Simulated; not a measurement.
# Mg2In4S7, PBEsol: a self-consistent calculation at fixed positions

Program: an electronic-structure code (development build), plane waves with its own PAW datasets. The cell is a crystal's, with a point defect. It was generated, and needn't be a real material.

## Input

Lengths are in Å, energies in eV and positions fractional. Keys for the starting density, mixing and convergence are left out.

```yaml
crystal:
  lattice:
    - [-0.039539, 5.161397, 5.289332]
    - [5.245749, -0.085626, 5.33542]
    - [5.184603, 5.146339, -0.024481]
  atoms:
    - { symbol: Mg, position: [0.991483, 0.042387, 0.990139] }
    - { symbol: Mg, position: [0.285088, 0.223971, 0.235538] }
    - { symbol: In, position: [0.650172, 0.614981, 0.588182] }
    - { symbol: In, position: [0.090348, 0.658151, 0.629145] }
    - { symbol: In, position: [0.61468, 0.617222, 0.122865] }
    - { symbol: In, position: [0.654666, 0.108359, 0.635241] }
    - { symbol: S, position: [0.37893, 0.375733, 0.378507] }
    - { symbol: S, position: [0.398197, 0.872279, 0.860163] }
    - { symbol: S, position: [0.386762, 0.378304, 0.833412] }
    - { symbol: S, position: [0.88459, 0.407223, 0.845436] }
    - { symbol: S, position: [0.837278, 0.389882, 0.380114] }
    - { symbol: S, position: [0.850491, 0.879606, 0.888835] }
    - { symbol: S, position: [0.378629, 0.863527, 0.391243] }
kpoints:
  mp_grid: { grid: [3, 3, 3], shift: [0.5, 0.5, 0.0] }
magnetization:
  spin_polarized: false
scf:
  occupations: { method: fermi_dirac, width: 0.1265 }
  lower_state_search: "off"
hamiltonian:
  pseudopotentials: { kind: paw }
  xc: pbesol
total_charge: 2
basis:
  ecutwfc: 420
```

## Result

- Free energy: -32141.2670 eV per cell, -2472.4052 eV per atom (its zero depends on the PAW datasets)
- Energy extrapolated to zero smearing: -32141.1856 eV per cell
- Valence electrons: 112
- k-points at the start of the run: 14
- Spin: not polarised

Electrons near each atom are the smooth valence density's integral over a sphere (radii in Å: Mg 1.40, In 1.40, S 1.32). The spheres may overlap, only waves up to 11 Å⁻¹ are summed, and the values aren't ionic charges.

| Atom | Electrons |
|---|---|
| Mg 1 | 8.96 |
| Mg 2 | 9.17 |
| In 3 | 11.53 |
| In 4 | 11.38 |
| In 5 | 11.49 |
| In 6 | 11.52 |
| S 7 | 5.24 |
| S 8 | 5.25 |
| S 9 | 5.32 |
| S 10 | 5.41 |
| S 11 | 5.44 |
| S 12 | 5.38 |
| S 13 | 5.36 |

Long-wave Fourier components of the smooth valence density, as its integral over the cell times exp(-iG·r), in electrons:

| h k l | d, Å | Re | Im |
|---|---|---|---|
| 0 1 0 | 6.138 | -8.92 | 3.71 |
| 1 0 0 | 6.067 | -10.7 | 9.41 |
| 0 0 1 | 6.043 | -5.42 | 11.7 |
| 1 1 1 | 6.005 | -13.4 | -4.54 |
| 1 1 0 | 5.324 | -0.23 | -5.82 |
| 0 1 1 | 5.234 | 1.16 | 1.74 |
| 1 0 1 | 5.196 | -3.25 | 7.06 |
| 0 1 -1 | 3.744 | 18.7 | -5.38 |
| 1 2 1 | 3.740 | 10.7 | -1.80 |
| 1 0 -1 | 3.725 | 18.3 | -8.25 |
| 1 -1 0 | 3.723 | 11.9 | -3.79 |
| 2 1 1 | 3.694 | 11.4 | -6.33 |
| 1 1 2 | 3.652 | 19.4 | -6.94 |
| 1 2 0 | 3.220 | 17.5 | 15.2 |

This state isn't known to be the ground state.
